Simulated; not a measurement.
# ErO4Bi2Br, PBE +U: a self-consistent calculation at fixed positions

Program: an electronic-structure code (development build), plane waves with its own PAW datasets. The cell is a slab in vacuum. It was generated, and needn't be a real material.

## Input

Lengths are in Å, energies in eV and positions fractional. Keys for the starting density, mixing and convergence are left out.

```yaml
crystal:
  lattice:
    - [3.680571, 0.0, 0.0]
    - [-0.032032, 9.503798, 0.0]
    - [0.0, 0.0, 19.68202805]
  atoms:
    - { symbol: Er, position: [0.010557, 0.941221, 0.48382622] }
    - { symbol: O, position: [0.502151, 0.810856, 0.45748718] }
    - { symbol: O, position: [0.994126, 0.745464, 0.54481697] }
    - { symbol: O, position: [0.522002, 0.066423, 0.51763337] }
    - { symbol: O, position: [0.018618, 0.142846, 0.43186607] }
    - { symbol: Bi, position: [0.507734, 0.625354, 0.52311631] }
    - { symbol: Bi, position: [0.503636, 0.24864, 0.44516698] }
    - { symbol: Br, position: [0.018243, 0.370496, 0.56813394] }
kpoints:
  mp_grid: { grid: [5, 2, 1], shift: [0.5, 0.5, 0.0] }
magnetization:
  spin_polarized: false
scf:
  occupations: { method: fermi_dirac }
hamiltonian:
  pseudopotentials: { kind: paw }
  xc: pbe
  hubbard:
    projectors: all-electron-ortho-atomic
    sites: [{ species: Er, l: f, u_eff: 5.58 }]
efield:
  axis: 3
  dipole_correction: true
  amplitude: -0.299
basis:
  ecutwfc: 420
```

## Result

- Free energy: -41930.7222 eV per cell, -5241.3403 eV per atom (its zero depends on the PAW datasets)
- Energy extrapolated to zero smearing: -41930.6563 eV per cell
- Valence electrons: 83
- k-points at the start of the run: 5
- Spin: not polarised

Electrons near each atom are the smooth valence density's integral over a sphere (radii in Å: Er 1.40, O 0.95, Bi 1.40, Br 1.40). The spheres may overlap, only waves up to 11 Å⁻¹ are summed, and the values aren't ionic charges.

| Atom | Electrons |
|---|---|
| Er 1 | 20.15 |
| O 2 | 5.63 |
| O 3 | 5.64 |
| O 4 | 5.59 |
| O 5 | 5.74 |
| Bi 6 | 12.74 |
| Bi 7 | 12.81 |
| Br 8 | 6.04 |

Eigenvalues of the Hubbard occupation matrices (for one spin):

- Er 1 4f: 0.02 0.65 1.00 1.00 1.00 1.00 1.00

Long-wave Fourier components of the smooth valence density, as its integral over the cell times exp(-iG·r), in electrons:

| h k l | d, Å | Re | Im |
|---|---|---|---|
| 0 0 1 | 19.682 | -79.1 | -3.78 |
| 0 0 2 | 9.841 | 68.3 | 6.99 |
| 0 1 0 | 9.504 | 16.6 | 3.21 |
| 0 1 1 | 8.558 | -21.4 | -11.0 |
| 0 1 -1 | 8.558 | -11.5 | 2.41 |
| 0 1 2 | 6.836 | 25.1 | 19.4 |
| 0 1 -2 | 6.836 | 7.00 | -5.03 |
| 0 0 3 | 6.561 | -53.2 | -9.16 |
| 0 1 3 | 5.399 | -26.9 | -26.4 |
| 0 1 -3 | 5.399 | -3.68 | 4.91 |
| 0 0 4 | 4.920 | 36.9 | 9.98 |
| 0 2 0 | 4.752 | -5.08 | -0.01 |
| 0 2 1 | 4.619 | 3.97 | 2.71 |
| 0 2 -1 | 4.619 | 3.89 | -2.70 |

This state isn't known to be the ground state.
